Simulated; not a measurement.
# Pd2CeV3, PBE: a self-consistent calculation at fixed positions

Program: an electronic-structure code (development build), plane waves with its own PAW datasets. The cell is a known structure type with other elements put in, at an estimated volume. It was generated, and needn't be a real material.

## Input

Lengths are in Å, energies in eV and positions fractional. Keys for the starting density, mixing and convergence are left out.

```yaml
crystal:
  lattice:
    - [5.25868307, 0.0, 0.0]
    - [-2.62934205, 4.55415721, 0.0]
    - [0.0, 0.0, 4.14516572]
  atoms:
    - { symbol: Pd, position: [0.3333, 0.6667, 0.0], spin: 1.0 }
    - { symbol: Pd, position: [0.6666, 0.3333, 0.0], spin: -1.0 }
    - { symbol: Ce, position: [0.0, 0.0, 0.0], spin: 1.0 }
    - { symbol: V, position: [0.5, 0.0, 0.5], spin: -2.0 }
    - { symbol: V, position: [0.5, 0.5, 0.5], spin: 2.0 }
    - { symbol: V, position: [0.0, 0.5, 0.5], spin: -2.0 }
kpoints:
  mp_grid: { grid: [4, 4, 4], shift: [0.0, 0.0, 0.0] }
magnetization:
  spin_polarized: true
scf:
  occupations: { method: fermi_dirac }
hamiltonian:
  pseudopotentials: { kind: paw }
  xc: pbe
basis:
  ecutwfc: 420
```

## Result

- Free energy: -29258.2550 eV per cell, -4876.3758 eV per atom (its zero depends on the PAW datasets)
- Energy extrapolated to zero smearing: -29258.0390 eV per cell
- Valence electrons: 87
- k-points at the start of the run: 30
- Spin: collinear
- Total spin moment of the cell: about -0.7 μB

Electrons near each atom are the smooth valence density's integral over a sphere (radii in Å: Pd 1.40, Ce 1.40, V 1.40). The spheres may overlap, only waves up to 11 Å⁻¹ are summed, and the values aren't ionic charges. The spin moments are the program's own, from other spheres that don't overlap.

| Atom | Electrons | Spin moment, μB |
|---|---|---|
| Pd 1 | 17.67 | -0.02 |
| Pd 2 | 17.67 | -0.02 |
| Ce 3 | 9.40 | -0.15 |
| V 4 | 12.43 | -0.60 |
| V 5 | 12.44 | 0.81 |
| V 6 | 12.44 | -0.61 |

Long-wave Fourier components of the smooth valence density, as its integral over the cell times exp(-iG·r), in electrons:

| h k l | d, Å | Re | Im |
|---|---|---|---|
| 0 1 0 | 4.554 | -17.6 | 0.00 |
| 1 -1 0 | 4.554 | -17.6 | 0.00 |
| 1 0 0 | 4.554 | -17.6 | 0.00 |
| 0 0 1 | 4.145 | 5.02 | 0.00 |
| 0 1 1 | 3.066 | 1.37 | 0.00 |
| 0 1 -1 | 3.066 | 1.37 | 0.00 |
| 1 -1 1 | 3.066 | 1.35 | 0.00 |
| 1 -1 -1 | 3.066 | 1.35 | 0.00 |
| 1 0 1 | 3.066 | 1.36 | 0.00 |
| 1 0 -1 | 3.066 | 1.36 | 0.00 |
| 1 -2 0 | 2.629 | 16.7 | 0.01 |
| 1 1 0 | 2.629 | 16.7 | 0.01 |
| 2 -1 0 | 2.629 | 16.7 | 0.01 |
| 0 2 0 | 2.277 | 13.2 | 0.00 |

This state isn't known to be the ground state. An open f shell has many self-consistent states, and a run often ends in a higher one.
